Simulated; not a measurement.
# F6ZnTi, PBE: a self-consistent calculation at fixed positions

Program: an electronic-structure code (development build), plane waves with its own PAW datasets. The cell is a slab in vacuum. It was generated, and needn't be a real material.

## Input

Lengths are in Å, energies in eV and positions fractional. Keys for the starting density, mixing and convergence are left out.

```yaml
crystal:
  lattice:
    - [5.52068, 0.0, 0.0]
    - [2.608621, -4.567496, 0.0]
    - [0.0, 0.0, 13.546457]
  atoms:
    - { symbol: F, position: [0.128329, 0.846176, 0.072831] }
    - { symbol: F, position: [0.912481, 0.888161, 0.285987] }
    - { symbol: F, position: [0.994314, 0.38995, 0.215996] }
    - { symbol: F, position: [0.647984, 0.8726, 0.157359] }
    - { symbol: F, position: [0.475238, 0.532122, 0.263577] }
    - { symbol: F, position: [0.734796, 0.395903, 0.031867] }
    - { symbol: Zn, position: [0.753136, 0.688694, 0.261762] }
    - { symbol: Ti, position: [0.387752, 0.310842, 0.112101] }
kpoints:
  mp_grid: { grid: [4, 4, 1], shift: [0.0, 0.5, 0.0] }
magnetization:
  spin_polarized: true
  magnetic_field: 167.92
scf:
  occupations: { method: fermi_dirac, width: 0.0145 }
hamiltonian:
  pseudopotentials: { kind: paw }
  xc: pbe
basis:
  ecutwfc: 420
```

## Result

- Free energy: -10663.2598 eV per cell, -1332.9075 eV per atom (its zero depends on the PAW datasets)
- Energy extrapolated to zero smearing: -10663.2579 eV per cell
- Valence electrons: 66
- k-points at the start of the run: 8
- Spin: collinear
- Total spin moment of the cell: about 0.0 μB

Electrons near each atom are the smooth valence density's integral over a sphere (radii in Å: F 0.96, Zn 1.40, Ti 1.40). The spheres may overlap, only waves up to 11 Å⁻¹ are summed, and the values aren't ionic charges. The spin moments are the program's own, from other spheres that don't overlap.

| Atom | Electrons | Spin moment, μB |
|---|---|---|
| F 1 | 6.51 | -0.12 |
| F 2 | 6.70 | -0.14 |
| F 3 | 6.81 | -0.04 |
| F 4 | 6.79 | -0.04 |
| F 5 | 6.58 | -0.06 |
| F 6 | 6.50 | -0.10 |
| Zn 7 | 14.09 | -0.10 |
| Ti 8 | 9.99 | 0.48 |

Long-wave Fourier components of the smooth valence density, as its integral over the cell times exp(-iG·r), in electrons:

| h k l | d, Å | Re | Im |
|---|---|---|---|
| 0 0 1 | 13.546 | 24.0 | -49.7 |
| 0 0 2 | 6.773 | -20.3 | -21.3 |
| 1 0 0 | 4.794 | -0.98 | 13.6 |
| 1 1 0 | 4.655 | -3.61 | 3.69 |
| 0 1 0 | 4.567 | -10.2 | 8.28 |
| 1 0 1 | 4.519 | 8.76 | -0.48 |
| 1 0 -1 | 4.519 | -15.1 | -0.88 |
| 0 0 3 | 4.516 | -0.42 | 7.27 |
| 1 1 1 | 4.402 | 6.83 | 9.65 |
| 1 1 -1 | 4.402 | -0.53 | -7.60 |
| 0 1 1 | 4.328 | 7.21 | 2.53 |
| 0 1 -1 | 4.328 | -13.4 | -12.7 |
| 1 0 2 | 3.913 | -6.44 | -5.89 |
| 1 0 -2 | 3.913 | 2.39 | -16.3 |

This state isn't known to be the ground state.
